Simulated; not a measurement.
# CdAg2, PBE: a self-consistent calculation at fixed positions

Program: an electronic-structure code (development build), plane waves with its own PAW datasets. The cell is a known structure type with other elements put in, then strained and with its atoms displaced. It was generated, and needn't be a real material.

## Input

Lengths are in Å, energies in eV and positions fractional. Keys for the starting density, mixing and convergence are left out.

```yaml
crystal:
  lattice:
    - [0.024911, 3.643576, 0.040517]
    - [3.62172, 0.024911, -0.030214]
    - [1.877066, 1.762162, -6.434138]
  atoms:
    - { symbol: Cd, position: [0.049343, 0.029906, 0.014321] }
    - { symbol: Ag, position: [0.358773, 0.328813, 0.258318] }
    - { symbol: Ag, position: [0.563252, 0.675349, 0.76845] }
kpoints:
  mp_grid: { grid: [5, 5, 3], shift: [0.5, 0.5, 0.0] }
magnetization:
  spin_polarized: false
scf:
  occupations: { method: cold, width: 0.0244 }
  lower_state_search: "off"
hamiltonian:
  pseudopotentials: { kind: paw }
  xc: pbe
basis:
  ecutwfc: 420
```

## Result

- Free energy: -23434.3026 eV per cell, -7811.4342 eV per atom (its zero depends on the PAW datasets)
- Energy extrapolated to zero smearing: -23434.3027 eV per cell
- Valence electrons: 58
- k-points at the start of the run: 38
- Spin: not polarised

Electrons near each atom are the smooth valence density's integral over a sphere (radii in Å: Cd 1.40, Ag 1.40). The spheres may overlap, only waves up to 11 Å⁻¹ are summed, and the values aren't ionic charges.

| Atom | Electrons |
|---|---|
| Cd 1 | 18.67 |
| Ag 2 | 17.87 |
| Ag 3 | 17.87 |

Long-wave Fourier components of the smooth valence density, as its integral over the cell times exp(-iG·r), in electrons:

| h k l | d, Å | Re | Im |
|---|---|---|---|
| 0 0 1 | 6.437 | 19.1 | -1.72 |
| 1 0 0 | 3.526 | -7.65 | -9.99 |
| 0 1 1 | 3.501 | -10.8 | -1.62 |
| 1 0 1 | 3.485 | -3.61 | -8.54 |
| 0 1 0 | 3.471 | 1.55 | -2.58 |
| 0 0 2 | 3.219 | -12.2 | 1.91 |
| 1 0 -1 | 2.808 | 25.4 | 1.63 |
| 0 1 2 | 2.791 | 21.3 | -6.31 |
| 1 0 2 | 2.747 | 28.9 | -4.55 |
| 0 1 -1 | 2.745 | 32.9 | 0.22 |
| 1 1 1 | 2.586 | 31.7 | -3.41 |
| 1 -1 0 | 2.550 | 31.0 | 3.64 |
| 1 1 0 | 2.403 | 6.66 | -6.16 |
| 1 1 2 | 2.397 | 13.4 | -6.75 |

This state isn't known to be the ground state.
